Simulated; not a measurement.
# AlH3, PBE: a self-consistent calculation at fixed positions

Program: an electronic-structure code (development build), plane waves with its own PAW datasets. The system is an isolated atom, molecule or cluster in a periodic box.

## Input

Lengths are in Å, energies in eV and positions fractional. Keys for the starting density, mixing and convergence are left out.

```yaml
crystal:
  lattice:
    - [13.7398, 0.0, 0.0]
    - [0.0, 13.7398, 0.0]
    - [0.0, 0.0, 13.7398]
  atoms:
    - { symbol: Al, position: [0.5, 0.5, 0.5] }
    - { symbol: H, position: [0.59993222, 0.5, 0.5] }
    - { symbol: H, position: [0.45003389, 0.586543841, 0.5] }
    - { symbol: H, position: [0.45003389, 0.413456159, 0.5] }
kpoints:
  mp_grid: { grid: [1, 1, 1], shift: [0.0, 0.0, 0.0] }
magnetization:
  spin_polarized: false
scf:
  occupations: { method: gaussian, width: 0.1727 }
  lower_state_search: "off"
hamiltonian:
  pseudopotentials: { kind: paw }
  xc: pbe
basis:
  ecutwfc: 420
```

## Result

- Free energy: -582.3934 eV per cell, -145.5983 eV per atom (its zero depends on the PAW datasets)
- Energy extrapolated to zero smearing: -582.3934 eV per cell
- Valence electrons: 6
- k-points at the start of the run: 1
- Spin: not polarised

Electrons near each atom are the smooth valence density's integral over a sphere (radii in Å: Al 1.40, H 0.66). The spheres may overlap, only waves up to 11 Å⁻¹ are summed, and the values aren't ionic charges.

| Atom | Electrons |
|---|---|
| Al 1 | 2.98 |
| H 2 | 0.79 |
| H 3 | 0.79 |
| H 4 | 0.79 |

Long-wave Fourier components of the smooth valence density, as its integral over the cell times exp(-iG·r), in electrons:

| h k l | d, Å | Re | Im |
|---|---|---|---|
| 0 0 1 | 13.740 | -5.80 | 0.00 |
| 0 1 0 | 13.740 | -5.39 | 0.00 |
| 1 0 0 | 13.740 | -5.39 | -0.04 |
| 0 1 1 | 9.716 | 5.21 | 0.00 |
| 0 1 -1 | 9.716 | 5.21 | 0.00 |
| 1 0 1 | 9.716 | 5.21 | 0.04 |
| 1 0 -1 | 9.716 | 5.21 | 0.04 |
| 1 1 0 | 9.716 | 4.83 | -0.07 |
| 1 -1 0 | 9.716 | 4.83 | -0.07 |
| 1 1 1 | 7.933 | -4.67 | 0.07 |
| 1 1 -1 | 7.933 | -4.67 | 0.07 |
| 1 -1 1 | 7.933 | -4.67 | 0.07 |
| 1 -1 -1 | 7.933 | -4.67 | 0.07 |
| 0 0 2 | 6.870 | 5.24 | 0.00 |

This state isn't known to be the ground state.
